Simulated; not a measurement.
# Cu4Sn2S6, PBE: a self-consistent calculation at fixed positions

Program: an electronic-structure code (development build), plane waves with its own PAW datasets. The cell matches entry 7246217 of the Crystallography Open Database, at 1.031 times its volume per atom.

## Input

Lengths are in Å, energies in eV and positions fractional. Keys for the starting density, mixing and convergence are left out.

```yaml
crystal:
  lattice:
    - [3.36229231, 5.82173985, 0.0]
    - [3.36229231, -5.82173985, 0.0]
    - [2.24698376, 0.0, -6.3399979]
  atoms:
    - { symbol: Cu, position: [0.09265, 0.92633, 0.96022], spin: 1.0 }
    - { symbol: Cu, position: [0.92633, 0.09265, 0.46022], spin: 1.0 }
    - { symbol: Cu, position: [0.76648, 0.26154, 0.96062], spin: 1.0 }
    - { symbol: Cu, position: [0.26154, 0.76648, 0.46062], spin: 1.0 }
    - { symbol: Sn, position: [0.43115, 0.60183, 0.95794] }
    - { symbol: Sn, position: [0.60183, 0.43115, 0.45794] }
    - { symbol: S, position: [0.82424, 0.00336, 0.85078] }
    - { symbol: S, position: [0.00336, 0.82424, 0.35078] }
    - { symbol: S, position: [0.65247, 0.11665, 0.32748] }
    - { symbol: S, position: [0.11665, 0.65247, 0.82748] }
    - { symbol: S, position: [0.45628, 0.27532, 0.86354] }
    - { symbol: S, position: [0.27532, 0.45628, 0.36354] }
kpoints:
  mp_grid: { grid: [3, 3, 3], shift: [0.5, 0.5, 0.0] }
magnetization:
  spin_polarized: true
scf:
  occupations: { method: fermi_dirac }
hamiltonian:
  pseudopotentials: { kind: paw }
  xc: pbe
basis:
  ecutwfc: 420
```

## Result

- Free energy: -43965.1118 eV per cell, -3663.7593 eV per atom (its zero depends on the PAW datasets)
- Energy extrapolated to zero smearing: -43965.0733 eV per cell
- Valence electrons: 140
- k-points at the start of the run: 10
- Spin: collinear, with every site's spin moment under 0.01 μB

Electrons near each atom are the smooth valence density's integral over a sphere (radii in Å: Cu 1.40, Sn 1.40, S 1.32). The spheres may overlap, only waves up to 11 Å⁻¹ are summed, and the values aren't ionic charges.

| Atom | Electrons |
|---|---|
| Cu 1 | 18.74 |
| Cu 2 | 18.74 |
| Cu 3 | 18.81 |
| Cu 4 | 18.81 |
| Sn 5 | 12.22 |
| Sn 6 | 12.22 |
| S 7 | 5.43 |
| S 8 | 5.43 |
| S 9 | 5.39 |
| S 10 | 5.39 |
| S 11 | 5.42 |
| S 12 | 5.42 |

Long-wave Fourier components of the smooth valence density, as its integral over the cell times exp(-iG·r), in electrons:

| h k l | d, Å | Re | Im |
|---|---|---|---|
| 1 -1 0 | 5.822 | -7.58 | 0.00 |
| 0 1 0 | 5.567 | 13.5 | -0.86 |
| 1 0 0 | 5.567 | 13.5 | -0.86 |
| 0 1 1 | 4.968 | 1.23 | -7.76 |
| 1 0 1 | 4.968 | -1.23 | 7.76 |
| 1 -1 1 | 4.288 | 3.29 | -10.5 |
| 1 -1 -1 | 4.288 | -3.29 | -10.5 |
| 0 1 -1 | 3.682 | -1.18 | -6.50 |
| 1 0 -1 | 3.682 | 1.18 | 6.50 |
| 1 -2 0 | 3.310 | -2.23 | 1.07 |
| 2 -1 0 | 3.310 | -2.23 | -1.07 |
| 0 1 2 | 3.186 | 10.4 | 5.89 |
| 1 0 2 | 3.186 | 10.4 | 5.89 |
| 0 0 2 | 3.170 | 61.2 | 52.9 |

This state isn't known to be the ground state.
